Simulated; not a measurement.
# Ni2LiSn, PBE with spin-orbit coupling: a self-consistent calculation at fixed positions

Program: an electronic-structure code (development build), plane waves with its own PAW datasets. The cell matches entry 7222889 of the Crystallography Open Database, at 1.013 times its volume per atom.

## Input

Lengths are in Å, energies in eV and positions fractional. Keys for the starting density, mixing and convergence are left out.

```yaml
crystal:
  lattice:
    - [0.0, 2.994372, 2.994372]
    - [2.994372, 0.0, 2.994372]
    - [2.994372, 2.994372, 0.0]
  atoms:
    - { symbol: Ni, position: [0.25, 0.25, 0.25], spin: 2, spin_axis: [0.70711, 0.70711, 0.0] }
    - { symbol: Ni, position: [0.75, 0.75, 0.75], spin: 2, spin_axis: [0.70711, 0.70711, 0.0] }
    - { symbol: Li, position: [0.5, 0.5, 0.5] }
    - { symbol: Sn, position: [0.0, 0.0, 0.0] }
kpoints:
  mp_grid: { grid: [5, 5, 5], shift: [0.0, 0.0, 0.0] }
magnetization:
  noncollinear: true
  spin_orbit: true
scf:
  occupations: { method: fermi_dirac }
hamiltonian:
  pseudopotentials: { kind: paw_fr }
  xc: pbe
basis:
  ecutwfc: 420
```

## Result

- Free energy: -17912.2052 eV per cell, -4478.0513 eV per atom (its zero depends on the PAW datasets)
- Energy extrapolated to zero smearing: -17912.1645 eV per cell
- Valence electrons: 53
- k-points at the start of the run: 27
- Spin: spinor wavefunctions, with every site's spin moment under 0.01 μB

Electrons near each atom are the smooth valence density's integral over a sphere (radii in Å: Ni 1.38, Li 1.40, Sn 1.40). The spheres may overlap, only waves up to 11 Å⁻¹ are summed, and the values aren't ionic charges.

| Atom | Electrons |
|---|---|
| Ni 1 | 17.69 |
| Ni 2 | 17.69 |
| Li 3 | 3.23 |
| Sn 4 | 12.63 |

Long-wave Fourier components of the smooth valence density, as its integral over the cell times exp(-iG·r), in electrons:

| h k l | d, Å | Re | Im |
|---|---|---|---|
| 0 0 1 | 3.458 | 7.06 | 0.00 |
| 0 1 0 | 3.458 | 7.06 | 0.00 |
| 1 0 0 | 3.458 | 7.06 | 0.00 |
| 1 1 1 | 3.458 | 7.06 | 0.00 |
| 0 1 1 | 2.994 | -17.2 | 0.00 |
| 1 0 1 | 2.994 | -17.2 | 0.00 |
| 1 1 0 | 2.994 | -17.2 | 0.00 |
| 1 2 1 | 2.117 | 29.1 | 0.00 |
| 2 1 1 | 2.117 | 29.1 | 0.00 |
| 0 1 -1 | 2.117 | 29.1 | 0.00 |
| 1 0 -1 | 2.117 | 29.1 | 0.00 |
| 1 1 2 | 2.117 | 29.1 | 0.00 |
| 1 -1 0 | 2.117 | 29.1 | 0.00 |
| 1 2 2 | 1.806 | 3.08 | 0.00 |

This state isn't known to be the ground state.
